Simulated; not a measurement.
# Ni3V, PBE: a self-consistent calculation at fixed positions

Program: an electronic-structure code (development build), plane waves with its own PAW datasets. The cell is strained, with displaced atoms. It was generated, and needn't be a real material.

## Input

Lengths are in Å, energies in eV and positions fractional. Keys for the starting density, mixing and convergence are left out.

```yaml
crystal:
  lattice:
    - [0.029577, 3.565882, -0.028917]
    - [3.70168, 0.029577, 0.061296]
    - [1.80312, 1.827218, -3.65355]
  atoms:
    - { symbol: Ni, position: [0.704017, 0.355238, 0.428428] }
    - { symbol: Ni, position: [0.260759, 0.708969, 0.5427] }
    - { symbol: Ni, position: [0.453747, 0.525748, 0.04535] }
    - { symbol: V, position: [0.002649, 0.965627, 0.013886] }
kpoints:
  mp_grid: { grid: [6, 5, 5], shift: [0.0, 0.5, 0.5] }
magnetization:
  spin_polarized: false
scf:
  occupations: { method: fermi_dirac }
  lower_state_search: "off"
hamiltonian:
  pseudopotentials: { kind: paw }
  xc: pbe
basis:
  ecutwfc: 420
```

## Result

- Free energy: -20430.5813 eV per cell, -5107.6453 eV per atom (its zero depends on the PAW datasets)
- Energy extrapolated to zero smearing: -20430.5178 eV per cell
- Valence electrons: 67
- k-points at the start of the run: 76
- Spin: not polarised

Electrons near each atom are the smooth valence density's integral over a sphere (radii in Å: Ni 1.38, V 1.40). The spheres may overlap, only waves up to 11 Å⁻¹ are summed, and the values aren't ionic charges.

| Atom | Electrons |
|---|---|
| Ni 1 | 18.32 |
| Ni 2 | 18.06 |
| Ni 3 | 18.09 |
| V 4 | 12.48 |

Long-wave Fourier components of the smooth valence density, as the integral over the cell of the density times exp(-iG·r), in electrons:

| h k l | d, Å | Re | Im |
|---|---|---|---|
| 0 0 1 | 3.668 | -3.98 | -7.52 |
| 0 1 0 | 3.349 | -17.8 | 6.84 |
| 0 1 1 | 3.259 | -1.21 | 6.95 |
| 1 0 1 | 3.228 | 8.77 | 1.88 |
| 1 0 0 | 3.186 | -9.69 | -4.71 |
| 1 1 1 | 2.589 | -5.33 | -1.10 |
| 1 -1 0 | 2.546 | -0.75 | -2.37 |
| 1 -1 1 | 2.127 | 27.4 | 4.57 |
| 1 1 0 | 2.127 | 37.7 | 0.68 |
| 1 1 2 | 2.104 | 35.4 | -2.72 |
| 0 1 -1 | 2.072 | 9.99 | -4.08 |
| 1 -1 -1 | 2.058 | 33.7 | 10.8 |
| 1 0 2 | 2.032 | -20.3 | -3.00 |
| 0 1 2 | 2.009 | 3.29 | 7.17 |

This state isn't known to be the ground state. Spin polarisation was switched off, and a magnetic state may lie much lower.
